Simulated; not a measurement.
# Sr3V2O8, a composed functional: a self-consistent calculation at fixed positions

Program: an electronic-structure code (development build), plane waves with its own PAW datasets. The cell matches entry 9017488 of the Crystallography Open Database, at 1.000 times its volume per atom.

## Input

Lengths are in Å, energies in eV and positions fractional. Keys for the starting density, mixing and convergence are left out.

```yaml
crystal:
  lattice:
    - [2.8107, 1.62276, 6.6999]
    - [-2.8107, 1.62276, 6.6999]
    - [0.0, -3.24552, 6.6999]
  atoms:
    - { symbol: Sr, position: [0.0, 0.0, 0.0] }
    - { symbol: Sr, position: [0.7975, 0.7975, 0.7975] }
    - { symbol: Sr, position: [0.2025, 0.2025, 0.2025] }
    - { symbol: V, position: [0.5945, 0.5945, 0.5945] }
    - { symbol: V, position: [0.4055, 0.4055, 0.4055] }
    - { symbol: O, position: [0.6749, 0.6749, 0.6749] }
    - { symbol: O, position: [0.3251, 0.3251, 0.3251] }
    - { symbol: O, position: [0.7274, 0.2451, 0.7274] }
    - { symbol: O, position: [0.7274, 0.7274, 0.2451] }
    - { symbol: O, position: [0.2451, 0.7274, 0.7274] }
    - { symbol: O, position: [0.2726, 0.7549, 0.2726] }
    - { symbol: O, position: [0.7549, 0.2726, 0.2726] }
    - { symbol: O, position: [0.2726, 0.2726, 0.7549] }
kpoints:
  mp_grid: { grid: [4, 4, 4], shift: [0.5, 0.5, 0.5] }
magnetization:
  spin_polarized: false
scf:
  occupations: { method: cold, width: 0.0351 }
  lower_state_search: "off"
hamiltonian:
  pseudopotentials: { kind: paw }
  xc: { exchange: { b88: 0.23, slater: 0.77 }, correlation: lda }
basis:
  ecutwfc: 420
```

## Result

- Free energy: -20697.8532 eV per cell, -1592.1426 eV per atom (its zero depends on the PAW datasets)
- Energy extrapolated to zero smearing: -20697.8532 eV per cell
- Valence electrons: 104
- k-points at the start of the run: 10
- Spin: not polarised

Electrons near each atom are the smooth valence density's integral over a sphere (radii in Å: Sr 1.40, V 1.40, O 0.95). The spheres may overlap, only waves up to 11 Å⁻¹ are summed, and the values aren't ionic charges.

| Atom | Electrons |
|---|---|
| Sr 1 | 8.00 |
| Sr 2 | 8.02 |
| Sr 3 | 8.02 |
| V 4 | 15.87 |
| V 5 | 15.87 |
| O 6 | 5.78 |
| O 7 | 5.78 |
| O 8 | 5.76 |
| O 9 | 5.76 |
| O 10 | 5.76 |
| O 11 | 5.76 |
| O 12 | 5.76 |
| O 13 | 5.76 |

Long-wave Fourier components of the smooth valence density, as its integral over the cell times exp(-iG·r), in electrons:

| h k l | d, Å | Re | Im |
|---|---|---|---|
| 1 1 1 | 6.700 | 0.92 | 0.00 |
| 0 0 1 | 4.731 | -14.0 | 0.00 |
| 0 1 0 | 4.731 | -14.0 | 0.00 |
| 1 0 0 | 4.731 | -14.0 | 0.00 |
| 1 0 1 | 4.381 | 7.84 | 0.00 |
| 1 1 0 | 4.381 | 7.84 | 0.00 |
| 0 1 1 | 4.381 | 7.84 | 0.00 |
| 1 1 2 | 3.497 | -15.0 | 0.00 |
| 1 2 1 | 3.497 | -15.0 | 0.00 |
| 2 1 1 | 3.497 | -15.0 | 0.00 |
| 2 2 2 | 3.350 | -22.8 | 0.00 |
| 2 2 1 | 3.100 | 20.9 | 0.00 |
| 1 2 2 | 3.100 | 20.9 | 0.00 |
| 2 1 2 | 3.100 | 20.9 | 0.00 |

This state isn't known to be the ground state.
